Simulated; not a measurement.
# Pd3As, a composed functional: a self-consistent calculation at fixed positions

Program: an electronic-structure code (development build), plane waves with its own PAW datasets. The cell is a known structure type with other elements put in, then strained and with its atoms displaced. It was generated, and needn't be a real material.

## Input

Lengths are in Å, energies in eV and positions fractional. Keys for the starting density, mixing and convergence are left out.

```yaml
crystal:
  lattice:
    - [4.072541, -0.11617, -0.059107]
    - [-0.11617, 4.095175, 0.037176]
    - [-0.059107, 0.037176, 4.032403]
  atoms:
    - { symbol: Pd, position: [0.026925, 0.459989, 0.507067], spin: 1.0 }
    - { symbol: Pd, position: [0.5209, 0.006825, 0.496129], spin: 1.0 }
    - { symbol: Pd, position: [0.529486, 0.550846, 0.996855], spin: 1.0 }
    - { symbol: As, position: [0.958321, 0.092378, 0.989585] }
kpoints:
  mp_grid: { grid: [3, 3, 3], shift: [0, 0, 0] }
magnetization:
  spin_polarized: true
scf:
  occupations: { method: fermi_dirac }
hamiltonian:
  pseudopotentials: { kind: paw }
  xc:
    exchange: pbe
    correlation: pbe
    exx: [{ coeff: 0.37, omega: 0.796 }, { coeff: 0.118 }]
basis:
  ecutwfc: 420
```

## Result

The hybrid ran on the mesh above. Its free energy and density were then corrected to a 5×5×5 mesh, by adding the change that a PBE run showed between the two meshes.

- Free energy: -25787.3305 eV per cell, -6446.8326 eV per atom (its zero depends on the PAW datasets)
- Valence electrons: 69
- k-points at the start of the run: 14
- Spin: collinear
- Total spin moment of the cell: about 0.1 μB

Electrons near each atom are the smooth valence density's integral over a sphere (radii in Å: Pd 1.40, As 1.40). The spheres may overlap, only waves up to 11 Å⁻¹ are summed, and the values aren't ionic charges. The spin moments are the program's own, from other spheres that don't overlap.

| Atom | Electrons | Spin moment, μB |
|---|---|---|
| Pd 1 | 17.36 | 0.04 |
| Pd 2 | 17.30 | 0.03 |
| Pd 3 | 17.29 | 0.03 |
| As 4 | 13.92 | 0.01 |

Long-wave Fourier components of the smooth valence density, as the integral over the cell of the density times exp(-iG·r), in electrons:

| h k l | d, Å | Re | Im |
|---|---|---|---|
| 0 1 0 | 4.090 | -3.18 | -6.15 |
| 1 0 0 | 4.066 | -2.66 | 5.14 |
| 0 0 1 | 4.031 | -2.41 | 1.34 |
| 1 -1 0 | 2.969 | -4.02 | 14.7 |
| 1 0 -1 | 2.904 | -1.64 | 3.85 |
| 0 1 1 | 2.896 | -2.65 | 1.14 |
| 0 1 -1 | 2.847 | -3.36 | 2.01 |
| 1 0 1 | 2.823 | -1.71 | 6.06 |
| 1 1 0 | 2.805 | -3.20 | -7.34 |
| 1 -1 -1 | 2.429 | 34.0 | 2.42 |
| 1 -1 1 | 2.353 | 31.7 | 3.14 |
| 1 1 -1 | 2.311 | 33.2 | -8.19 |
| 1 1 1 | 2.294 | 33.6 | -7.20 |
| 0 2 0 | 2.045 | 23.4 | -8.18 |

This state isn't known to be the ground state. The atoms' spin moments are those before the correction to the finer mesh.
